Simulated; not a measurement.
# Hf2Si2Se2, r2SCAN: a self-consistent calculation at fixed positions

Program: an electronic-structure code (development build), plane waves with its own PAW datasets. The cell matches entry 1538433 of the Crystallography Open Database, at 0.971 times its volume per atom.

## Input

Lengths are in Å, energies in eV and positions fractional. Keys for the starting density, mixing and convergence are left out.

```yaml
crystal:
  lattice:
    - [3.594593, 0.0, 0.0]
    - [0.0, 3.594593, 0.0]
    - [0.0, 0.0, 8.238847]
  atoms:
    - { symbol: Hf, position: [0.0, 0.5, 0.259] }
    - { symbol: Hf, position: [0.5, 0.0, 0.741] }
    - { symbol: Si, position: [0.0, 0.0, 0.0] }
    - { symbol: Si, position: [0.5, 0.5, 0.0] }
    - { symbol: Se, position: [0.0, 0.5, 0.615] }
    - { symbol: Se, position: [0.5, 0.0, 0.385] }
kpoints:
  mp_grid: { grid: [5, 5, 3], shift: [0.0, 0.0, 0.5] }
magnetization:
  spin_polarized: false
scf:
  occupations: { method: fermi_dirac }
  lower_state_search: "off"
hamiltonian:
  pseudopotentials: { kind: paw }
  xc: r2scan
total_charge: -1
basis:
  ecutwfc: 500
```

## Result

- Free energy: -43690.4642 eV per cell, -7281.7440 eV per atom (its zero depends on the PAW datasets)
- Energy extrapolated to zero smearing: -43690.4428 eV per cell
- Valence electrons: 93
- k-points at the start of the run: 12
- Spin: not polarised

Electrons near each atom are the smooth valence density's integral over a sphere (radii in Å: Hf 1.40, Si 1.40, Se 1.40). The spheres may overlap, only waves up to 11 Å⁻¹ are summed, and the values aren't ionic charges.

| Atom | Electrons |
|---|---|
| Hf 1 | 24.15 |
| Hf 2 | 24.15 |
| Si 3 | 3.73 |
| Si 4 | 3.73 |
| Se 5 | 15.42 |
| Se 6 | 15.42 |

Long-wave Fourier components of the smooth valence density, as its integral over the cell times exp(-iG·r), in electrons:

| h k l | d, Å | Re | Im |
|---|---|---|---|
| 0 0 1 | 8.239 | -18.5 | 0.00 |
| 0 0 2 | 4.119 | -33.5 | 0.00 |
| 0 1 1 | 3.295 | 0.00 | 21.6 |
| 0 1 -1 | 3.295 | 0.00 | -21.6 |
| 1 0 1 | 3.295 | 0.00 | -21.6 |
| 1 0 -1 | 3.295 | 0.00 | 21.6 |
| 0 0 3 | 2.746 | 18.5 | 0.00 |
| 0 1 2 | 2.708 | 0.00 | 16.7 |
| 0 1 -2 | 2.708 | 0.00 | -16.7 |
| 1 0 2 | 2.708 | 0.00 | -16.7 |
| 1 0 -2 | 2.708 | 0.00 | 16.7 |
| 1 1 0 | 2.542 | -49.0 | 0.00 |
| 1 -1 0 | 2.542 | -49.0 | 0.00 |
| 1 1 1 | 2.429 | 16.7 | 0.00 |

This state isn't known to be the ground state.
